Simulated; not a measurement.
# Ti2Bi3Rh, r2SCAN with spin-orbit coupling: a self-consistent calculation at fixed positions

Program: an electronic-structure code (development build), plane waves with its own PAW datasets. The cell is a crystal's, with a point defect. It was generated, and needn't be a real material.

## Input

Lengths are in Å, energies in eV and positions fractional. Keys for the starting density, mixing and convergence are left out.

```yaml
crystal:
  lattice:
    - [-2.985917, 3.086435, 2.493614]
    - [3.070228, -3.029788, 2.525953]
    - [3.004932, 3.048804, -2.427393]
  atoms:
    - { symbol: Ti, position: [0.247524, 0.254491, 0.011945] }
    - { symbol: Ti, position: [0.766599, 0.770665, 0.028713] }
    - { symbol: Bi, position: [0.656807, 0.149283, 0.800945] }
    - { symbol: Rh, position: [0.141797, 0.348962, 0.475965] }
    - { symbol: Bi, position: [0.362171, 0.870473, 0.182209] }
    - { symbol: Bi, position: [0.894192, 0.647992, 0.481588] }
kpoints:
  mp_grid: { grid: [5, 5, 4], shift: [0.5, 0.5, 0.0] }
magnetization:
  noncollinear: true
  spin_orbit: true
scf:
  occupations: { method: fermi_dirac }
hamiltonian:
  pseudopotentials: { kind: paw_fr }
  xc: r2scan
basis:
  ecutwfc: 500
```

## Result

- Free energy: -48539.9510 eV per cell, -8089.9918 eV per atom (its zero depends on the PAW datasets)
- Energy extrapolated to zero smearing: -48539.8848 eV per cell
- Valence electrons: 86
- k-points at the start of the run: 51
- Spin: spinor wavefunctions, with every site's spin moment under 0.01 μB

Electrons near each atom are the smooth valence density's integral over a sphere (radii in Å: Ti 1.40, Bi 1.40, Rh 1.40). The spheres may overlap, only waves up to 11 Å⁻¹ are summed, and the values aren't ionic charges.

| Atom | Electrons |
|---|---|
| Ti 1 | 11.80 |
| Ti 2 | 11.86 |
| Bi 3 | 13.50 |
| Rh 4 | 16.78 |
| Bi 5 | 13.58 |
| Bi 6 | 13.56 |

Long-wave Fourier components of the smooth valence density, as its integral over the cell times exp(-iG·r), in electrons:

| h k l | d, Å | Re | Im |
|---|---|---|---|
| 0 0 1 | 4.328 | 2.26 | -5.26 |
| 1 -1 0 | 4.303 | 1.10 | 2.93 |
| 0 1 0 | 3.932 | 0.23 | -3.27 |
| 1 0 0 | 3.926 | 5.02 | -3.11 |
| 0 1 -1 | 3.842 | 4.36 | 1.64 |
| 1 0 -1 | 3.807 | -4.42 | 4.69 |
| 1 -1 1 | 3.067 | 5.98 | -4.70 |
| 1 -1 -1 | 3.036 | 5.98 | 0.72 |
| 1 1 -1 | 2.508 | 15.0 | -5.48 |
| 1 0 1 | 2.443 | -21.3 | 1.43 |
| 0 1 1 | 2.437 | 21.0 | 3.05 |
| 1 -2 0 | 2.408 | -20.6 | -0.05 |
| 2 -1 0 | 2.404 | 19.2 | -1.51 |
| 1 -2 1 | 2.394 | 17.8 | 1.97 |

This state isn't known to be the ground state.
